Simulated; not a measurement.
# YB2, a composed functional: a self-consistent calculation at fixed positions

Program: an electronic-structure code (development build), plane waves with its own PAW datasets. The cell is a known structure type with other elements put in, at an estimated volume. It was generated, and needn't be a real material.

## Input

Lengths are in Å, energies in eV and positions fractional. Keys for the starting density, mixing and convergence are left out.

```yaml
crystal:
  lattice:
    - [0.0, 2.622737, 2.622737]
    - [2.622737, 0.0, 2.622737]
    - [2.622737, 2.622737, 0.0]
  atoms:
    - { symbol: "Y", position: [0.0, 0.0, 0.0] }
    - { symbol: B, position: [0.25, 0.25, 0.25] }
    - { symbol: B, position: [0.75, 0.75, 0.75] }
kpoints:
  mp_grid: { grid: [4, 4, 4], shift: [0, 0, 0] }
magnetization:
  spin_polarized: false
scf:
  occupations: { method: fermi_dirac }
hamiltonian:
  pseudopotentials: { kind: paw }
  xc: { exchange: pbe, correlation: pbe, exx: { coeff: 0.078 } }
basis:
  ecutwfc: 420
```

## Result

The hybrid ran on the mesh above. Its free energy and density were then corrected to a 6×6×6 mesh, by adding the change that a PBE run showed between the two meshes.

- Free energy: -4156.1437 eV per cell, -1385.3812 eV per atom (its zero depends on the PAW datasets)
- Valence electrons: 17
- k-points at the start of the run: 8
- Spin: not polarised

Electrons near each atom are the smooth valence density's integral over a sphere (radii in Å: Y 1.40, B 1.15). The spheres may overlap, only waves up to 11 Å⁻¹ are summed, and the values aren't ionic charges.

| Atom | Electrons |
|---|---|
| Y 1 | 9.87 |
| B 2 | 2.73 |
| B 3 | 2.73 |

Long-wave Fourier components of the smooth valence density, as its integral over the cell times exp(-iG·r), in electrons:

| h k l | d, Å | Re | Im |
|---|---|---|---|
| 0 0 1 | 3.029 | 5.40 | 0.00 |
| 0 1 0 | 3.029 | 5.40 | 0.00 |
| 1 0 0 | 3.029 | 5.40 | 0.00 |
| 1 1 1 | 3.029 | 5.40 | 0.00 |
| 0 1 1 | 2.623 | 2.45 | 0.00 |
| 1 0 1 | 2.623 | 2.45 | 0.00 |
| 1 1 0 | 2.623 | 2.45 | 0.00 |
| 0 1 -1 | 1.855 | 3.00 | 0.00 |
| 1 0 -1 | 1.855 | 3.00 | 0.00 |
| 1 1 2 | 1.855 | 3.00 | 0.00 |
| 1 2 1 | 1.855 | 3.00 | 0.00 |
| 1 -1 0 | 1.855 | 3.00 | 0.00 |
| 2 1 1 | 1.855 | 3.00 | 0.00 |
| 0 1 2 | 1.582 | 1.49 | 0.00 |

This state isn't known to be the ground state.
